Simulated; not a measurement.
# F6Rb2Th, RPBE: a self-consistent calculation at fixed positions

Program: an electronic-structure code (development build), plane waves with its own PAW datasets. The cell is disordered. It was generated, and needn't be a real material.

## Input

Lengths are in Å, energies in eV and positions fractional. Keys for the starting density, mixing and convergence are left out.

```yaml
crystal:
  lattice:
    - [5.513222, 0.300236, -0.133941]
    - [0.830333, 5.133935, 0.401872]
    - [-0.199308, 0.765174, 5.955304]
  atoms:
    - { symbol: F, position: [0.585863, 0.001064, 0.959669] }
    - { symbol: F, position: [0.983759, 0.927136, 0.73335] }
    - { symbol: F, position: [0.630422, 0.279712, 0.634925] }
    - { symbol: Rb, position: [0.256458, 0.945923, 0.376876] }
    - { symbol: Rb, position: [0.808563, 0.553755, 0.245653] }
    - { symbol: F, position: [0.762799, 0.489296, 0.765176] }
    - { symbol: F, position: [0.790216, 0.064645, 0.493596] }
    - { symbol: F, position: [0.673438, 0.0848, 0.22667] }
    - { symbol: Th, position: [0.301173, 0.465886, 0.891471] }
kpoints:
  mp_grid: { grid: [4, 4, 3], shift: [0.5, 0.5, 0.0] }
magnetization:
  spin_polarized: false
scf:
  occupations: { method: fermi_dirac }
  lower_state_search: "off"
hamiltonian:
  pseudopotentials: { kind: paw }
  xc: rpbe
basis:
  ecutwfc: 420
```

## Result

- Free energy: -24653.4774 eV per cell, -2739.2753 eV per atom (its zero depends on the PAW datasets)
- Energy extrapolated to zero smearing: -24653.3518 eV per cell
- Valence electrons: 72
- k-points at the start of the run: 24
- Spin: not polarised

Electrons near each atom are the smooth valence density's integral over a sphere (radii in Å: F 0.96, Rb 1.40, Th 1.40). The spheres may overlap, only waves up to 11 Å⁻¹ are summed, and the values aren't ionic charges.

| Atom | Electrons |
|---|---|
| F 1 | 6.67 |
| F 2 | 6.66 |
| F 3 | 6.71 |
| Rb 4 | 7.52 |
| Rb 5 | 7.53 |
| F 6 | 6.67 |
| F 7 | 6.70 |
| F 8 | 6.68 |
| Th 9 | 8.39 |

Long-wave Fourier components of the smooth valence density, as its integral over the cell times exp(-iG·r), in electrons:

| h k l | d, Å | Re | Im |
|---|---|---|---|
| 0 0 1 | 5.864 | -1.97 | 6.43 |
| 1 0 0 | 5.375 | -4.83 | 19.6 |
| 0 1 0 | 4.983 | 8.72 | -7.01 |
| 0 1 1 | 4.270 | -4.99 | -4.35 |
| 1 0 -1 | 4.165 | -5.78 | -6.53 |
| 1 1 0 | 4.149 | 7.73 | 11.2 |
| 1 0 1 | 3.786 | -6.62 | -2.51 |
| 1 1 1 | 3.564 | -17.8 | 13.0 |
| 0 1 -1 | 3.453 | -8.75 | 10.1 |
| 1 -1 0 | 3.302 | -9.01 | -5.94 |
| 1 1 -1 | 3.234 | -8.64 | -6.12 |
| 1 -1 -1 | 3.159 | -4.18 | -1.98 |
| 0 0 2 | 2.932 | -9.70 | 3.56 |
| 0 1 2 | 2.800 | 3.12 | -0.85 |

This state isn't known to be the ground state.
